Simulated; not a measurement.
# FeN2C2S2, PBE +U with spin-orbit coupling: a self-consistent calculation at fixed positions

Program: an electronic-structure code (development build), plane waves with its own PAW datasets. The cell is a known structure type with other elements put in, at an estimated volume. It was generated, and needn't be a real material.

## Input

Lengths are in Å, energies in eV and positions fractional. Keys for the starting density, mixing and convergence are left out.

```yaml
crystal:
  lattice:
    - [0.0, 3.682626, 0.0]
    - [5.34604, -1.841313, 0.0]
    - [1.886689, 0.0, -5.980533]
  atoms:
    - { symbol: Fe, position: [0.0, 0.0, 0.0], spin: 4, spin_axis: [0.30086, 0.0, -0.95367] }
    - { symbol: "N", position: [0.8675, 0.735, 0.8301] }
    - { symbol: "N", position: [0.1325, 0.265, 0.1699] }
    - { symbol: C, position: [0.7633, 0.5266, 0.7914] }
    - { symbol: C, position: [0.2367, 0.4734, 0.2086] }
    - { symbol: S, position: [0.6222, 0.2444, 0.7457] }
    - { symbol: S, position: [0.3778, 0.7556, 0.2543] }
kpoints:
  mp_grid: { grid: [5, 4, 3], shift: [0.0, 0.5, 0.5] }
magnetization:
  noncollinear: true
  spin_orbit: true
scf:
  occupations: { method: gaussian, width: 0.0115 }
hamiltonian:
  pseudopotentials: { kind: paw_fr }
  xc: pbe
  hubbard:
    projectors: all-electron-ortho-atomic
    sites: [{ species: Fe, l: d, u_eff: 3.93 }]
basis:
  ecutwfc: 420
```

## Result

- Free energy: -7551.7848 eV per cell, -1078.8264 eV per atom (its zero depends on the PAW datasets)
- Energy extrapolated to zero smearing: -7551.7848 eV per cell
- Valence electrons: 46
- k-points at the start of the run: 30
- Spin: spinor wavefunctions
- Total spin moment of the cell: about (2.9, 0.1, -2.7) μB

Electrons near each atom are the smooth valence density's integral over a sphere (radii in Å: Fe 1.40, N 1.02, C 1.06, S 1.32). The spheres may overlap, only waves up to 11 Å⁻¹ are summed, and the values aren't ionic charges. The spin moments are the program's own, under a smooth weight round each atom that overlaps its neighbours', so an atom can show some of a neighbour's spin and they needn't add up to the total.

| Atom | Electrons | Spin moment (x, y, z), μB |
|---|---|---|
| Fe 1 | 15.45 | 2.45, 0.11, -2.29 |
| N 2 | 5.28 | 0.14, 0.01, -0.13 |
| N 3 | 5.28 | 0.14, 0.01, -0.13 |
| C 4 | 4.73 | 0.05, 0.00, -0.05 |
| C 5 | 4.73 | 0.05, 0.00, -0.05 |
| S 6 | 5.76 | 0.06, 0.00, -0.06 |
| S 7 | 5.76 | 0.06, 0.00, -0.06 |

Eigenvalues of the Hubbard occupation matrices (spin and orbital together):

- Fe 1 3d: 0.04 0.04 0.12 0.18 0.98 0.98 0.99 0.99 0.99 0.99

Long-wave Fourier components of the smooth valence density, as its integral over the cell times exp(-iG·r), in electrons:

| h k l | d, Å | Re | Im |
|---|---|---|---|
| 0 0 1 | 5.981 | 20.2 | 0.00 |
| 0 1 0 | 5.098 | 7.04 | 0.00 |
| 0 1 1 | 4.628 | 11.6 | 0.00 |
| 1 0 0 | 3.464 | 13.0 | 0.00 |
| 1 -1 0 | 3.464 | 13.0 | 0.00 |
| 0 1 -1 | 3.407 | 11.4 | 0.00 |
| 1 0 1 | 3.140 | 1.20 | 0.00 |
| 1 -1 -1 | 3.140 | 1.19 | 0.00 |
| 0 1 2 | 3.004 | 9.07 | 0.00 |
| 0 0 2 | 2.990 | -1.11 | 0.00 |
| 1 0 -1 | 2.873 | 24.8 | 0.00 |
| 1 -1 1 | 2.873 | 24.8 | 0.00 |
| 0 2 1 | 2.650 | 11.2 | 0.00 |
| 0 2 0 | 2.549 | 3.92 | 0.00 |

This state isn't known to be the ground state.
